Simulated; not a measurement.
# Nb4Si8Co4, r2SCAN +U: a self-consistent calculation at fixed positions

Program: an electronic-structure code (development build), plane waves with its own PAW datasets. The cell is a known structure type with other elements put in, at an estimated volume. It was generated, and needn't be a real material.

## Input

Lengths are in Å, energies in eV and positions fractional. Keys for the starting density, mixing and convergence are left out.

```yaml
crystal:
  lattice:
    - [6.880906, 0.0, 0.0]
    - [0.0, 3.552351, 0.0]
    - [0.0, 0.0, 9.332448]
  atoms:
    - { symbol: Nb, position: [0.135, 0.25, 0.13] }
    - { symbol: Nb, position: [0.365, 0.75, 0.63] }
    - { symbol: Nb, position: [0.635, 0.25, 0.37] }
    - { symbol: Nb, position: [0.865, 0.75, 0.87] }
    - { symbol: Si, position: [0.17, 0.25, 0.808] }
    - { symbol: Si, position: [0.33, 0.75, 0.308] }
    - { symbol: Si, position: [0.67, 0.25, 0.692] }
    - { symbol: Si, position: [0.83, 0.75, 0.192] }
    - { symbol: Si, position: [0.242, 0.25, 0.404] }
    - { symbol: Si, position: [0.258, 0.75, 0.904] }
    - { symbol: Si, position: [0.742, 0.25, 0.096] }
    - { symbol: Si, position: [0.758, 0.75, 0.596] }
    - { symbol: Co, position: [0.995, 0.25, 0.62] }
    - { symbol: Co, position: [0.505, 0.75, 0.12] }
    - { symbol: Co, position: [0.495, 0.25, 0.88] }
    - { symbol: Co, position: [0.005, 0.75, 0.38] }
kpoints:
  mp_grid: { grid: [3, 5, 2], shift: [0.5, 0.5, 0.0] }
magnetization:
  spin_polarized: false
scf:
  occupations: { method: fermi_dirac, width: 0.0108 }
  lower_state_search: "off"
hamiltonian:
  pseudopotentials: { kind: paw }
  xc: r2scan
  hubbard:
    projectors: all-electron-ortho-atomic
    sites: [{ species: Co, l: d, u_eff: 3.17 }]
basis:
  ecutwfc: 500
```

## Result

- Free energy: -43882.9874 eV per cell, -2742.6867 eV per atom (its zero depends on the PAW datasets)
- Energy extrapolated to zero smearing: -43882.9847 eV per cell
- Valence electrons: 152
- k-points at the start of the run: 12
- Spin: not polarised

Electrons near each atom are the smooth valence density's integral over a sphere (radii in Å: Nb 1.40, Si 1.40, Co 1.39). The spheres may overlap, only waves up to 11 Å⁻¹ are summed, and the values aren't ionic charges.

| Atom | Electrons |
|---|---|
| Nb 1 | 11.22 |
| Nb 2 | 11.22 |
| Nb 3 | 11.22 |
| Nb 4 | 11.22 |
| Si 5 | 4.41 |
| Si 6 | 4.41 |
| Si 7 | 4.41 |
| Si 8 | 4.41 |
| Si 9 | 4.22 |
| Si 10 | 4.22 |
| Si 11 | 4.22 |
| Si 12 | 4.22 |
| Co 13 | 17.10 |
| Co 14 | 17.10 |
| Co 15 | 17.10 |
| Co 16 | 17.10 |

Eigenvalues of the Hubbard occupation matrices (for one spin):

- Co 13 3d: 0.76 0.79 0.81 0.82 0.90
- Co 14 3d: 0.76 0.79 0.81 0.82 0.90
- Co 15 3d: 0.76 0.79 0.81 0.82 0.90
- Co 16 3d: 0.76 0.79 0.81 0.82 0.90

Long-wave Fourier components of the smooth valence density, as its integral over the cell times exp(-iG·r), in electrons:

| h k l | d, Å | Re | Im |
|---|---|---|---|
| 1 0 1 | 5.538 | -24.8 | 0.00 |
| 1 0 -1 | 5.538 | -24.8 | 0.00 |
| 0 0 2 | 4.666 | -2.60 | 0.00 |
| 1 0 2 | 3.862 | -12.3 | 0.00 |
| 1 0 -2 | 3.862 | 12.3 | 0.00 |
| 2 0 0 | 3.441 | 41.0 | 0.00 |
| 0 1 1 | 3.320 | 16.8 | 0.00 |
| 0 1 -1 | 3.320 | -16.8 | 0.00 |
| 2 0 1 | 3.228 | -19.3 | 0.00 |
| 2 0 -1 | 3.228 | 19.3 | 0.00 |
| 1 1 1 | 2.990 | -12.7 | 0.00 |
| 1 1 -1 | 2.990 | -12.7 | 0.00 |
| 1 -1 1 | 2.990 | 12.7 | 0.00 |
| 1 -1 -1 | 2.990 | 12.7 | 0.00 |

This state isn't known to be the ground state.
